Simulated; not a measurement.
# BeK4P2, a composed functional: a self-consistent calculation at fixed positions

Program: an electronic-structure code (development build), plane waves with its own PAW datasets. The cell is a known structure type with other elements put in, then strained and with its atoms displaced. It was generated, and needn't be a real material.

## Input

Lengths are in Å, energies in eV and positions fractional. Keys for the starting density, mixing and convergence are left out.

```yaml
crystal:
  lattice:
    - [2.776577, 4.849752, -0.011854]
    - [-2.799664, 4.863082, -0.007552]
    - [0.001182, -3.25457, 8.495071]
  atoms:
    - { symbol: Be, position: [0.015753, 0.998977, 0.998041] }
    - { symbol: K, position: [0.372657, 0.376503, 0.129212] }
    - { symbol: K, position: [0.658394, 0.613377, 0.892705] }
    - { symbol: P, position: [0.092696, 0.09788, 0.248561] }
    - { symbol: P, position: [0.924087, 0.928381, 0.777529] }
    - { symbol: K, position: [0.213184, 0.208487, 0.641689] }
    - { symbol: K, position: [0.807644, 0.773819, 0.36599] }
kpoints:
  mp_grid: { grid: [4, 4, 2], shift: [0.0, 0.5, 0.5] }
magnetization:
  spin_polarized: false
scf:
  occupations: { method: fermi_dirac }
  lower_state_search: "off"
hamiltonian:
  pseudopotentials: { kind: paw }
  xc: { exchange: r2scan, correlation: pbesol }
basis:
  ecutwfc: 500
```

## Result

- Free energy: -7804.2338 eV per cell, -1114.8905 eV per atom (its zero depends on the PAW datasets)
- Energy extrapolated to zero smearing: -7804.2338 eV per cell
- Valence electrons: 48
- k-points at the start of the run: 16
- Spin: not polarised

Electrons near each atom are the smooth valence density's integral over a sphere (radii in Å: Be 1.31, K 1.40, P 1.39). The spheres may overlap, only waves up to 11 Å⁻¹ are summed, and the values aren't ionic charges.

| Atom | Electrons |
|---|---|
| Be 1 | 2.18 |
| K 2 | 7.84 |
| K 3 | 7.84 |
| P 4 | 4.41 |
| P 5 | 4.56 |
| K 6 | 7.83 |
| K 7 | 7.84 |

Long-wave Fourier components of the smooth valence density, as its integral over the cell times exp(-iG·r), in electrons:

| h k l | d, Å | Re | Im |
|---|---|---|---|
| 0 0 1 | 8.489 | 3.97 | -0.66 |
| 1 1 -1 | 4.774 | 0.86 | -0.49 |
| 0 1 0 | 4.760 | 0.37 | -0.69 |
| 1 0 0 | 4.739 | 3.10 | 0.11 |
| 1 1 0 | 4.532 | -8.05 | -0.37 |
| 0 1 -1 | 4.530 | -7.48 | -1.06 |
| 1 0 -1 | 4.518 | -6.05 | 0.46 |
| 0 0 2 | 4.244 | -6.56 | 1.11 |
| 1 1 -2 | 3.869 | -5.65 | -0.76 |
| 0 1 1 | 3.855 | -6.28 | 1.13 |
| 1 0 1 | 3.840 | -6.87 | 1.69 |
| 0 1 -2 | 3.512 | 14.6 | 1.92 |
| 1 0 -2 | 3.509 | 15.6 | -0.36 |
| 1 1 1 | 3.508 | 14.5 | -0.47 |

This state isn't known to be the ground state.
